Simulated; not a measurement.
# TeO2La2, PBE: a self-consistent calculation at fixed positions

Program: an electronic-structure code (development build), plane waves with its own PAW datasets. The cell is strained, with displaced atoms. It was generated, and needn't be a real material.

## Input

Lengths are in Å, energies in eV and positions fractional. Keys for the starting density, mixing and convergence are left out.

```yaml
crystal:
  lattice:
    - [-0.066779, 4.194229, -0.101168]
    - [4.187563, -0.066779, 0.017184]
    - [2.033102, 2.224393, -6.738595]
  atoms:
    - { symbol: Te, position: [0.982013, 0.973808, 0.001031] }
    - { symbol: O, position: [0.286805, 0.766065, 0.49105] }
    - { symbol: O, position: [0.731689, 0.244769, 0.532469] }
    - { symbol: La, position: [0.352446, 0.376437, 0.298018] }
    - { symbol: La, position: [0.698637, 0.658734, 0.66579] }
kpoints:
  mp_grid: { grid: [5, 5, 3], shift: [0.5, 0.0, 0.0] }
magnetization:
  spin_polarized: false
scf:
  occupations: { method: fermi_dirac }
  lower_state_search: "off"
hamiltonian:
  pseudopotentials: { kind: paw }
  xc: pbe
basis:
  ecutwfc: 420
```

## Result

- Free energy: -20624.5079 eV per cell, -4124.9016 eV per atom (its zero depends on the PAW datasets)
- Energy extrapolated to zero smearing: -20624.5079 eV per cell
- Valence electrons: 50
- k-points at the start of the run: 38
- Spin: not polarised

Electrons near each atom are the smooth valence density's integral over a sphere (radii in Å: Te 1.40, O 0.95, La 1.40). The spheres may overlap, only waves up to 11 Å⁻¹ are summed, and the values aren't ionic charges.

| Atom | Electrons |
|---|---|
| Te 1 | 14.17 |
| O 2 | 5.66 |
| O 3 | 5.68 |
| La 4 | 8.14 |
| La 5 | 8.33 |

Long-wave Fourier components of the smooth valence density, as the integral over the cell of the density times exp(-iG·r), in electrons:

| h k l | d, Å | Re | Im |
|---|---|---|---|
| 0 0 1 | 6.691 | -4.10 | 0.00 |
| 1 0 1 | 4.053 | 4.71 | 1.53 |
| 0 1 0 | 4.003 | 4.83 | 2.79 |
| 0 1 1 | 3.987 | 6.87 | 1.72 |
| 1 0 0 | 3.944 | 4.38 | 2.35 |
| 0 0 2 | 3.345 | 13.4 | -3.05 |
| 1 0 2 | 3.129 | 18.9 | 1.34 |
| 0 1 -1 | 3.063 | 15.5 | -0.20 |
| 0 1 2 | 3.042 | 15.9 | 2.71 |
| 1 -1 0 | 3.009 | 8.21 | -0.67 |
| 1 0 -1 | 2.983 | 19.7 | -0.98 |
| 1 1 1 | 2.915 | 7.58 | 2.72 |
| 1 -1 1 | 2.786 | 15.9 | -1.42 |
| 1 -1 -1 | 2.704 | 12.8 | 0.64 |

This state isn't known to be the ground state.
